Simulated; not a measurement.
# Al2As4W2, PBE: a self-consistent calculation at fixed positions

Program: an electronic-structure code (development build), plane waves with its own PAW datasets. The cell is a known structure type with other elements put in, at an estimated volume. It was generated, and needn't be a real material.

## Input

Lengths are in Å, energies in eV and positions fractional. Keys for the starting density, mixing and convergence are left out.

```yaml
crystal:
  lattice:
    - [0.0, 5.646011, 0.0]
    - [5.646011, 0.0, 0.0]
    - [2.823006, 2.823006, -5.646011]
  atoms:
    - { symbol: Al, position: [0.5, 0.5, 0.0] }
    - { symbol: Al, position: [0.25, 0.75, 0.5] }
    - { symbol: As, position: [0.375, 0.362, 0.75] }
    - { symbol: As, position: [0.638, 0.125, 0.25] }
    - { symbol: As, position: [0.875, 0.888, 0.75] }
    - { symbol: As, position: [0.112, 0.625, 0.25] }
    - { symbol: W, position: [0.0, 0.0, 0.0] }
    - { symbol: W, position: [0.75, 0.25, 0.5] }
kpoints:
  mp_grid: { grid: [4, 4, 3], shift: [0.0, 0.0, 0.5] }
magnetization:
  spin_polarized: false
scf:
  occupations: { method: fermi_dirac }
  lower_state_search: "off"
hamiltonian:
  pseudopotentials: { kind: paw }
  xc: pbe
basis:
  ecutwfc: 420
```

## Result

- Free energy: -41265.6847 eV per cell, -5158.2106 eV per atom (its zero depends on the PAW datasets)
- Energy extrapolated to zero smearing: -41265.5414 eV per cell
- Valence electrons: 94
- k-points at the start of the run: 17
- Spin: not polarised

Electrons near each atom are the smooth valence density's integral over a sphere (radii in Å: Al 1.40, As 1.40, W 1.40). The spheres may overlap, only waves up to 11 Å⁻¹ are summed, and the values aren't ionic charges.

| Atom | Electrons |
|---|---|
| Al 1 | 2.13 |
| Al 2 | 2.13 |
| As 3 | 14.48 |
| As 4 | 14.48 |
| As 5 | 14.48 |
| As 6 | 14.48 |
| W 7 | 12.59 |
| W 8 | 12.59 |

Long-wave Fourier components of the smooth valence density, as its integral over the cell times exp(-iG·r), in electrons:

| h k l | d, Å | Re | Im |
|---|---|---|---|
| 1 0 1 | 5.050 | 10.8 | -10.8 |
| 0 1 0 | 5.050 | 10.8 | -10.8 |
| 0 1 1 | 5.050 | 10.8 | 10.8 |
| 1 0 0 | 5.050 | 10.8 | 10.8 |
| 1 1 0 | 3.260 | 17.2 | 42.4 |
| 1 1 2 | 3.260 | 17.2 | -42.4 |
| 1 -1 1 | 3.260 | 17.2 | 42.4 |
| 1 -1 -1 | 3.260 | 17.2 | -42.4 |
| 0 1 -1 | 3.132 | 5.94 | 5.94 |
| 1 0 -1 | 3.132 | 5.94 | -5.94 |
| 0 1 2 | 3.132 | 5.94 | -5.94 |
| 1 0 2 | 3.132 | 5.94 | 5.94 |
| 0 0 2 | 2.823 | -24.3 | 0.00 |
| 0 2 1 | 2.823 | -24.0 | 0.00 |

This state isn't known to be the ground state.
